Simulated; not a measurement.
# Se2CaOsO6Ni, a composed functional: a self-consistent calculation at fixed positions

Program: an electronic-structure code (development build), plane waves with its own PAW datasets. The cell is a crystal's, with a point defect. It was generated, and needn't be a real material.

## Input

Lengths are in Å, energies in eV and positions fractional. Keys for the starting density, mixing and convergence are left out.

```yaml
crystal:
  lattice:
    - [-0.00386, 4.158094, 4.151536]
    - [4.149956, 3.0e-05, 4.147646]
    - [4.15169, 4.155938, -0.001704]
  atoms:
    - { symbol: Se, position: [0.249619, 0.246141, 0.243936] }
    - { symbol: Se, position: [0.751512, 0.734854, 0.755785] }
    - { symbol: Ca, position: [0.473687, 0.488994, 0.519261] }
    - { symbol: Os, position: [0.000137, 0.992332, 0.005516] }
    - { symbol: O, position: [0.777278, 0.250977, 0.214765] }
    - { symbol: O, position: [0.248609, 0.762263, 0.220535] }
    - { symbol: O, position: [0.221493, 0.780124, 0.765569] }
    - { symbol: O, position: [0.78282, 0.228308, 0.761982] }
    - { symbol: O, position: [0.228121, 0.246234, 0.768427] }
    - { symbol: O, position: [0.757509, 0.773065, 0.240986] }
    - { symbol: Ni, position: [0.925975, 0.57695, 0.440619] }
kpoints:
  mp_grid: { grid: [4, 4, 4], shift: [0.0, 0.0, 0.0] }
magnetization:
  spin_polarized: false
scf:
  occupations: { method: fermi_dirac, width: 0.0124 }
  lower_state_search: "off"
hamiltonian:
  pseudopotentials: { kind: paw }
  xc: { exchange: { rpw86: 0.25, pbe: 0.75 }, correlation: lda }
basis:
  ecutwfc: 420
```

## Result

- Free energy: -33694.4581 eV per cell, -3063.1326 eV per atom (its zero depends on the PAW datasets)
- Energy extrapolated to zero smearing: -33694.4565 eV per cell
- Valence electrons: 112
- k-points at the start of the run: 36
- Spin: not polarised

Electrons near each atom are the smooth valence density's integral over a sphere (radii in Å: Se 1.40, Ca 1.40, Os 1.40, O 0.95, Ni 1.38). The spheres may overlap, only waves up to 11 Å⁻¹ are summed, and the values aren't ionic charges.

| Atom | Electrons |
|---|---|
| Se 1 | 14.67 |
| Se 2 | 14.90 |
| Ca 3 | 8.94 |
| Os 4 | 15.73 |
| O 5 | 5.60 |
| O 6 | 5.68 |
| O 7 | 5.64 |
| O 8 | 5.65 |
| O 9 | 5.65 |
| O 10 | 5.99 |
| Ni 11 | 19.51 |

Long-wave Fourier components of the smooth valence density, as its integral over the cell times exp(-iG·r), in electrons:

| h k l | d, Å | Re | Im |
|---|---|---|---|
| 1 0 0 | 4.800 | 23.0 | 5.70 |
| 0 0 1 | 4.796 | -5.05 | -5.06 |
| 1 1 1 | 4.794 | 22.4 | 4.61 |
| 0 1 0 | 4.794 | -7.30 | 7.17 |
| 1 0 1 | 4.157 | -6.63 | -10.1 |
| 0 1 1 | 4.153 | 18.6 | -3.14 |
| 1 1 0 | 4.150 | -12.0 | -0.48 |
| 1 -1 0 | 2.939 | 19.4 | -11.0 |
| 2 1 1 | 2.938 | 36.0 | 13.3 |
| 1 0 -1 | 2.938 | 13.7 | -0.99 |
| 1 1 2 | 2.937 | 17.2 | -9.13 |
| 0 1 -1 | 2.936 | 35.4 | -8.01 |
| 1 2 1 | 2.934 | 13.6 | 7.93 |
| 2 0 1 | 2.507 | -2.07 | -12.7 |

This state isn't known to be the ground state.
